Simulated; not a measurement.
# Cu2Te4Ga2, PBE: a self-consistent calculation at fixed positions

Program: an electronic-structure code (development build), plane waves with its own PAW datasets. The cell is strained, with displaced atoms. It was generated, and needn't be a real material.

## Input

Lengths are in Å, energies in eV and positions fractional. Keys for the starting density, mixing and convergence are left out.

```yaml
crystal:
  lattice:
    - [0.01014, 6.144139, -0.004493]
    - [6.120635, 0.01014, -0.011205]
    - [3.07652, 3.081603, -6.124255]
  atoms:
    - { symbol: Cu, position: [0.988223, 0.013492, 0.995828] }
    - { symbol: Cu, position: [0.764436, 0.278024, 0.492837] }
    - { symbol: Te, position: [0.404741, 0.372588, 0.730796] }
    - { symbol: Te, position: [0.633249, 0.1524, 0.234568] }
    - { symbol: Te, position: [0.87371, 0.846611, 0.748306] }
    - { symbol: Te, position: [0.133326, 0.628097, 0.20694] }
    - { symbol: Ga, position: [0.501828, 0.506934, 0.98783] }
    - { symbol: Ga, position: [0.247643, 0.759024, 0.505995] }
kpoints:
  mp_grid: { grid: [4, 4, 3], shift: [0.5, 0.0, 0.0] }
magnetization:
  spin_polarized: false
scf:
  occupations: { method: fermi_dirac }
  lower_state_search: "off"
hamiltonian:
  pseudopotentials: { kind: paw }
  xc: pbe
basis:
  ecutwfc: 420
```

## Result

- Free energy: -48737.6922 eV per cell, -6092.2115 eV per atom (its zero depends on the PAW datasets)
- Energy extrapolated to zero smearing: -48737.6897 eV per cell
- Valence electrons: 128
- k-points at the start of the run: 24
- Spin: not polarised

Electrons near each atom are the smooth valence density's integral over a sphere (radii in Å: Cu 1.40, Te 1.40, Ga 1.40). The spheres may overlap, only waves up to 11 Å⁻¹ are summed, and the values aren't ionic charges.

| Atom | Electrons |
|---|---|
| Cu 1 | 18.34 |
| Cu 2 | 18.46 |
| Te 3 | 14.19 |
| Te 4 | 14.18 |
| Te 5 | 14.22 |
| Te 6 | 14.20 |
| Ga 7 | 12.17 |
| Ga 8 | 11.89 |

Long-wave Fourier components of the smooth valence density, as the integral over the cell of the density times exp(-iG·r), in electrons:

| h k l | d, Å | Re | Im |
|---|---|---|---|
| 0 0 1 | 6.116 | 3.21 | 1.43 |
| 1 0 1 | 5.494 | 6.45 | -7.23 |
| 1 0 0 | 5.487 | 6.07 | 9.38 |
| 0 1 1 | 5.482 | 3.53 | 6.77 |
| 0 1 0 | 5.466 | 0.34 | -6.69 |
| 1 1 1 | 4.343 | 0.37 | 4.08 |
| 1 -1 0 | 4.329 | -0.43 | -4.72 |
| 1 1 2 | 3.547 | 57.9 | -43.6 |
| 1 -1 -1 | 3.536 | 42.3 | -38.2 |
| 1 1 0 | 3.535 | 53.1 | 36.8 |
| 1 -1 1 | 3.531 | 48.0 | 48.2 |
| 1 0 2 | 3.400 | 3.35 | 3.36 |
| 0 1 2 | 3.399 | 7.77 | -2.59 |
| 1 0 -1 | 3.395 | 6.71 | -3.78 |

This state isn't known to be the ground state.
